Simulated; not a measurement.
# Mg2Dy4Pt4, a composed functional: a self-consistent calculation at fixed positions

Program: an electronic-structure code (development build), plane waves with its own PAW datasets. The cell is disordered. It was generated, and needn't be a real material.

## Input

Lengths are in Å, energies in eV and positions fractional. Keys for the starting density, mixing and convergence are left out.

```yaml
crystal:
  lattice:
    - [6.217789, -0.12322, 0.021627]
    - [0.731935, 5.754432, -0.193511]
    - [0.81161, -0.116189, 6.712837]
  atoms:
    - { symbol: Mg, position: [0.040614, 0.334694, 0.776157] }
    - { symbol: Mg, position: [0.536774, 0.258561, 0.308347] }
    - { symbol: Dy, position: [0.670364, 0.587828, 0.605113] }
    - { symbol: Dy, position: [0.470893, 0.689952, 0.075093] }
    - { symbol: Dy, position: [0.962863, 0.921812, 0.015258] }
    - { symbol: Dy, position: [0.17057, 0.711646, 0.510513] }
    - { symbol: Pt, position: [0.351887, 0.177228, 0.985268] }
    - { symbol: Pt, position: [0.757793, 0.077378, 0.586945] }
    - { symbol: Pt, position: [0.886207, 0.472449, 0.186975] }
    - { symbol: Pt, position: [0.120612, 0.196728, 0.394384] }
kpoints:
  mp_grid: { grid: [3, 3, 3], shift: [0.5, 0.0, 0.0] }
magnetization:
  spin_polarized: false
scf:
  occupations: { method: fermi_dirac, width: 0.0117 }
  lower_state_search: standard
hamiltonian:
  pseudopotentials: { kind: paw }
  xc: { exchange: r2scan, correlation: pbesol }
basis:
  ecutwfc: 500
```

## Result

- Free energy: -96560.0122 eV per cell, -9656.0012 eV per atom (its zero depends on the PAW datasets)
- Energy extrapolated to zero smearing: -96559.9935 eV per cell
- Valence electrons: 172
- k-points at the start of the run: 14
- Spin: not polarised

Electrons near each atom are the smooth valence density's integral over a sphere (radii in Å: Mg 1.40, Dy 1.40, Pt 1.40). The spheres may overlap, only waves up to 11 Å⁻¹ are summed, and the values aren't ionic charges.

| Atom | Electrons |
|---|---|
| Mg 1 | 9.12 |
| Mg 2 | 9.19 |
| Dy 3 | 17.90 |
| Dy 4 | 17.84 |
| Dy 5 | 17.78 |
| Dy 6 | 17.86 |
| Pt 7 | 16.92 |
| Pt 8 | 16.98 |
| Pt 9 | 17.03 |
| Pt 10 | 17.07 |

Long-wave Fourier components of the smooth valence density, as its integral over the cell times exp(-iG·r), in electrons:

| h k l | d, Å | Re | Im |
|---|---|---|---|
| 0 0 1 | 6.703 | -4.29 | -12.2 |
| 1 0 0 | 6.133 | 14.5 | 3.27 |
| 0 1 0 | 5.764 | -4.42 | -5.67 |
| 1 0 1 | 4.845 | -18.0 | -9.68 |
| 0 1 -1 | 4.480 | 14.0 | -3.38 |
| 1 1 0 | 4.456 | 5.53 | -15.1 |
| 0 1 1 | 4.269 | 3.42 | 9.32 |
| 1 0 -1 | 4.261 | -0.58 | -9.39 |
| 1 -1 0 | 3.984 | 13.1 | -1.34 |
| 1 1 1 | 3.809 | -18.5 | -3.80 |
| 1 1 -1 | 3.619 | -4.73 | -6.13 |
| 1 -1 1 | 3.616 | 6.00 | -2.51 |
| 0 0 2 | 3.351 | 37.3 | -26.4 |
| 1 -1 -1 | 3.261 | 27.1 | -9.18 |

This state isn't known to be the ground state.
